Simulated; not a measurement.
# B2Se2, PBE with spin-orbit coupling: a self-consistent calculation at fixed positions

Program: an electronic-structure code (development build), plane waves with its own PAW datasets. The cell is a known structure type with other elements put in, at an estimated volume. It was generated, and needn't be a real material.

## Input

Lengths are in Å, energies in eV and positions fractional. Keys for the starting density, mixing and convergence are left out.

```yaml
crystal:
  lattice:
    - [1.751364, 3.033448, 0.0]
    - [-1.751364, 3.033448, 0.0]
    - [0.0, 0.0, 4.83135]
  atoms:
    - { symbol: B, position: [0.0, 0.0, 0.0] }
    - { symbol: B, position: [0.0, 0.0, 0.5] }
    - { symbol: Se, position: [0.33333, 0.33334, 0.25] }
    - { symbol: Se, position: [0.66666, 0.66667, 0.75] }
kpoints:
  mp_grid: { grid: [6, 6, 4], shift: [0.0, 0.0, 0.0] }
magnetization:
  noncollinear: true
  spin_orbit: true
scf:
  occupations: { method: fermi_dirac }
hamiltonian:
  pseudopotentials: { kind: paw_fr }
  xc: pbe
basis:
  ecutwfc: 420
```

## Result

- Free energy: -11244.9601 eV per cell, -2811.2400 eV per atom (its zero depends on the PAW datasets)
- Energy extrapolated to zero smearing: -11244.9384 eV per cell
- Valence electrons: 38
- k-points at the start of the run: 21
- Spin: spinor wavefunctions, with every site's spin moment under 0.01 μB

Electrons near each atom are the smooth valence density's integral over a sphere (radii in Å: B 1.15, Se 1.40). The spheres may overlap, only waves up to 11 Å⁻¹ are summed, and the values aren't ionic charges.

| Atom | Electrons |
|---|---|
| B 1 | 2.58 |
| B 2 | 2.58 |
| Se 3 | 15.16 |
| Se 4 | 15.16 |

Long-wave Fourier components of the smooth valence density, as its integral over the cell times exp(-iG·r), in electrons:

| h k l | d, Å | Re | Im |
|---|---|---|---|
| 1 0 0 | 3.033 | -8.27 | 0.00 |
| 0 1 0 | 3.033 | -8.27 | 0.00 |
| 1 1 0 | 3.033 | -8.27 | 0.00 |
| 1 0 1 | 2.569 | -16.9 | 0.00 |
| 1 0 -1 | 2.569 | 16.9 | 0.00 |
| 0 1 1 | 2.569 | -16.9 | 0.00 |
| 0 1 -1 | 2.569 | 16.9 | 0.00 |
| 1 1 1 | 2.569 | 16.9 | 0.00 |
| 1 1 -1 | 2.569 | -16.9 | 0.00 |
| 0 0 2 | 2.416 | -16.7 | 0.00 |
| 1 0 2 | 1.890 | 7.94 | 0.00 |
| 1 0 -2 | 1.890 | 7.94 | 0.00 |
| 0 1 2 | 1.890 | 7.94 | 0.00 |
| 0 1 -2 | 1.890 | 7.94 | 0.00 |

This state isn't known to be the ground state.
